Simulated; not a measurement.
# Sb4Se4I4, LDA: a self-consistent calculation at fixed positions

Program: an electronic-structure code (development build), plane waves with its own PAW datasets. The cell is strained, with displaced atoms. It was generated, and needn't be a real material.

## Input

Lengths are in Å, energies in eV and positions fractional. Keys for the starting density, mixing and convergence are left out.

```yaml
crystal:
  lattice:
    - [8.737526, 0.084963, 0.186013]
    - [0.040313, 4.094515, 0.019319]
    - [0.222668, 0.048741, 10.507191]
  atoms:
    - { symbol: Sb, position: [0.128452, 0.238432, 0.096023] }
    - { symbol: Sb, position: [0.374409, 0.710012, 0.599019] }
    - { symbol: Sb, position: [0.662748, 0.124264, 0.366566] }
    - { symbol: Sb, position: [0.887958, 0.80695, 0.860119] }
    - { symbol: Se, position: [0.828474, 0.225671, 0.032127] }
    - { symbol: Se, position: [0.656604, 0.711752, 0.537643] }
    - { symbol: Se, position: [0.349915, 0.222119, 0.44024] }
    - { symbol: Se, position: [0.154682, 0.761287, 0.943974] }
    - { symbol: I, position: [0.513773, 0.283342, 0.8338] }
    - { symbol: I, position: [0.979836, 0.719818, 0.326799] }
    - { symbol: I, position: [0.96573, 0.148113, 0.653662] }
    - { symbol: I, position: [0.495624, 0.761662, 0.183289] }
kpoints:
  mp_grid: { grid: [2, 5, 2], shift: [0.5, 0.0, 0.0] }
magnetization:
  spin_polarized: false
scf:
  occupations: { method: fermi_dirac, width: 0.0198 }
  lower_state_search: "off"
hamiltonian:
  pseudopotentials: { kind: paw }
  xc: lda
basis:
  ecutwfc: 420
```

## Result

- Free energy: -76301.7764 eV per cell, -6358.4814 eV per atom (its zero depends on the PAW datasets)
- Energy extrapolated to zero smearing: -76301.7764 eV per cell
- Valence electrons: 192
- k-points at the start of the run: 10
- Spin: not polarised

Electrons near each atom are the smooth valence density's integral over a sphere (radii in Å: Sb 1.40, Se 1.40, I 1.40). The spheres may overlap, only waves up to 11 Å⁻¹ are summed, and the values aren't ionic charges.

| Atom | Electrons |
|---|---|
| Sb 1 | 12.98 |
| Sb 2 | 13.03 |
| Sb 3 | 12.99 |
| Sb 4 | 13.14 |
| Se 5 | 14.97 |
| Se 6 | 15.12 |
| Se 7 | 14.98 |
| Se 8 | 15.12 |
| I 9 | 15.03 |
| I 10 | 15.04 |
| I 11 | 15.14 |
| I 12 | 15.05 |

Long-wave Fourier components of the smooth valence density, as its integral over the cell times exp(-iG·r), in electrons:

| h k l | d, Å | Re | Im |
|---|---|---|---|
| 0 0 1 | 10.500 | -2.01 | -1.02 |
| 1 0 0 | 8.730 | 1.05 | 8.50 |
| 1 0 1 | 6.857 | 26.2 | 0.53 |
| 1 0 -1 | 6.577 | 28.1 | -8.45 |
| 0 0 2 | 5.250 | 21.0 | 8.05 |
| 1 0 2 | 4.586 | -6.41 | -5.52 |
| 1 0 -2 | 4.417 | 9.84 | -5.96 |
| 2 0 0 | 4.365 | 25.3 | 7.43 |
| 0 1 0 | 4.094 | 15.0 | 4.68 |
| 2 0 1 | 4.093 | -12.9 | -6.97 |
| 2 0 -1 | 3.972 | 13.7 | -13.1 |
| 0 1 1 | 3.825 | 0.56 | -8.60 |
| 0 1 -1 | 3.803 | -1.16 | -6.12 |
| 1 1 0 | 3.734 | 11.9 | 8.20 |

This state isn't known to be the ground state.
